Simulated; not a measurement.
# MnI2, B3LYP: a self-consistent calculation at fixed positions

Program: an electronic-structure code (development build), plane waves with its own PAW datasets. The cell is a known structure type with other elements put in, at an estimated volume. It was generated, and needn't be a real material.

## Input

Lengths are in Å, energies in eV and positions fractional. Keys for the starting density, mixing and convergence are left out.

```yaml
crystal:
  lattice:
    - [4.14896, 0.0, 0.0]
    - [-2.07448, 3.593108, 0.0]
    - [0.0, 0.0, 6.723053]
  atoms:
    - { symbol: Mn, position: [0.0, 0.0, 0.0], spin: 4.5 }
    - { symbol: I, position: [0.33333, 0.66667, 0.25] }
    - { symbol: I, position: [0.66667, 0.33333, 0.75] }
kpoints:
  mp_grid: { grid: [5, 5, 3], shift: [0, 0, 0] }
magnetization:
  spin_polarized: true
scf:
  occupations: { method: fermi_dirac }
hamiltonian:
  pseudopotentials: { kind: paw }
  xc: b3lyp
basis:
  ecutwfc: 420
```

## Result

- Free energy: -18963.8229 eV per cell, -6321.2743 eV per atom (its zero depends on the PAW datasets)
- Energy extrapolated to zero smearing: -18963.8229 eV per cell
- Valence electrons: 49
- k-points at the start of the run: 12
- Spin: collinear
- Total spin moment of the cell: about 5.0 μB

Electrons near each atom are the smooth valence density's integral over a sphere (radii in Å: Mn 1.40, I 1.40). The spheres may overlap, only waves up to 11 Å⁻¹ are summed, and the values aren't ionic charges. The spin moments are the program's own, from other spheres that don't overlap.

| Atom | Electrons | Spin moment, μB |
|---|---|---|
| Mn 1 | 13.73 | 4.58 |
| I 2 | 15.16 | 0.09 |
| I 3 | 15.16 | 0.09 |

Long-wave Fourier components of the smooth valence density, as its integral over the cell times exp(-iG·r), in electrons:

| h k l | d, Å | Re | Im |
|---|---|---|---|
| 0 0 1 | 6.723 | 13.6 | 0.00 |
| 0 1 0 | 3.593 | -0.37 | 0.00 |
| 1 0 0 | 3.593 | -0.37 | 0.00 |
| 1 -1 0 | 3.593 | -0.37 | 0.00 |
| 0 0 2 | 3.361 | -11.3 | 0.00 |
| 0 1 1 | 3.169 | 29.0 | 0.00 |
| 0 1 -1 | 3.169 | -7.82 | 0.00 |
| 1 0 1 | 3.169 | -7.82 | 0.00 |
| 1 0 -1 | 3.169 | 29.0 | 0.00 |
| 1 -1 1 | 3.169 | 29.0 | 0.00 |
| 1 -1 -1 | 3.169 | -7.82 | 0.00 |
| 0 1 2 | 2.455 | 17.4 | 0.00 |
| 0 1 -2 | 2.455 | 17.3 | 0.00 |
| 1 0 2 | 2.455 | 17.3 | 0.00 |

This state isn't known to be the ground state.
